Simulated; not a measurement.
# CrHCl, r2SCAN: a self-consistent calculation at fixed positions

Program: an electronic-structure code (development build), plane waves with its own PAW datasets. The system is an isolated atom, molecule or cluster in a periodic box.

## Input

Lengths are in Å, energies in eV and positions fractional. Keys for the starting density, mixing and convergence are left out.

```yaml
crystal:
  lattice:
    - [16.323399, 0.0, 0.0]
    - [0.0, 16.323399, 0.0]
    - [0.0, 0.0, 16.323399]
  atoms:
    - { symbol: Cr, position: [0.5, 0.5, 0.5], spin: -3.0 }
    - { symbol: H, position: [0.5, 0.5, 0.602152071], spin: 0.6 }
    - { symbol: Cl, position: [0.5, 0.5, 0.349753948], spin: 0.6 }
kpoints:
  mp_grid: { grid: [1, 1, 1], shift: [0.0, 0.0, 0.0] }
magnetization:
  spin_polarized: true
scf:
  occupations: { method: cold, width: 0.0192 }
  lower_state_search: "off"
hamiltonian:
  pseudopotentials: { kind: paw }
  xc: r2scan
basis:
  ecutwfc: 500
```

## Result

- Free energy: -4480.6037 eV per cell, -1493.5346 eV per atom (its zero depends on the PAW datasets)
- Valence electrons: 22
- Spin: collinear
- Total spin moment of the cell: about -4.0 μB

Electrons near each atom are the smooth valence density's integral over a sphere (radii in Å: Cr 1.40, H 0.66, Cl 1.28). The spheres may overlap, only waves up to 11 Å⁻¹ are summed, and the values aren't ionic charges. The spin moments are the program's own, from other spheres that don't overlap.

| Atom | Electrons | Spin moment, μB |
|---|---|---|
| Cr 1 | 12.75 | -2.71 |
| H 2 | 0.68 | 0.05 |
| Cl 3 | 6.19 | -0.01 |

Long-wave Fourier components of the smooth valence density, as its integral over the cell times exp(-iG·r), in electrons:

| h k l | d, Å | Re | Im |
|---|---|---|---|
| 0 0 1 | 16.323 | -18.3 | -5.13 |
| 0 1 0 | 16.323 | -21.6 | 0.00 |
| 1 0 0 | 16.323 | -21.6 | 0.00 |
| 0 1 1 | 11.542 | 18.0 | 4.98 |
| 0 1 -1 | 11.542 | 18.0 | -4.98 |
| 1 0 1 | 11.542 | 18.0 | 4.98 |
| 1 0 -1 | 11.542 | 18.0 | -4.98 |
| 1 1 0 | 11.542 | 21.2 | 0.00 |
| 1 -1 0 | 11.542 | 21.2 | 0.00 |
| 1 1 1 | 9.424 | -17.7 | -4.84 |
| 1 1 -1 | 9.424 | -17.7 | 4.84 |
| 1 -1 1 | 9.424 | -17.7 | -4.84 |
| 1 -1 -1 | 9.424 | -17.7 | 4.84 |
| 0 0 2 | 8.162 | 10.7 | 5.27 |

This state isn't known to be the ground state.
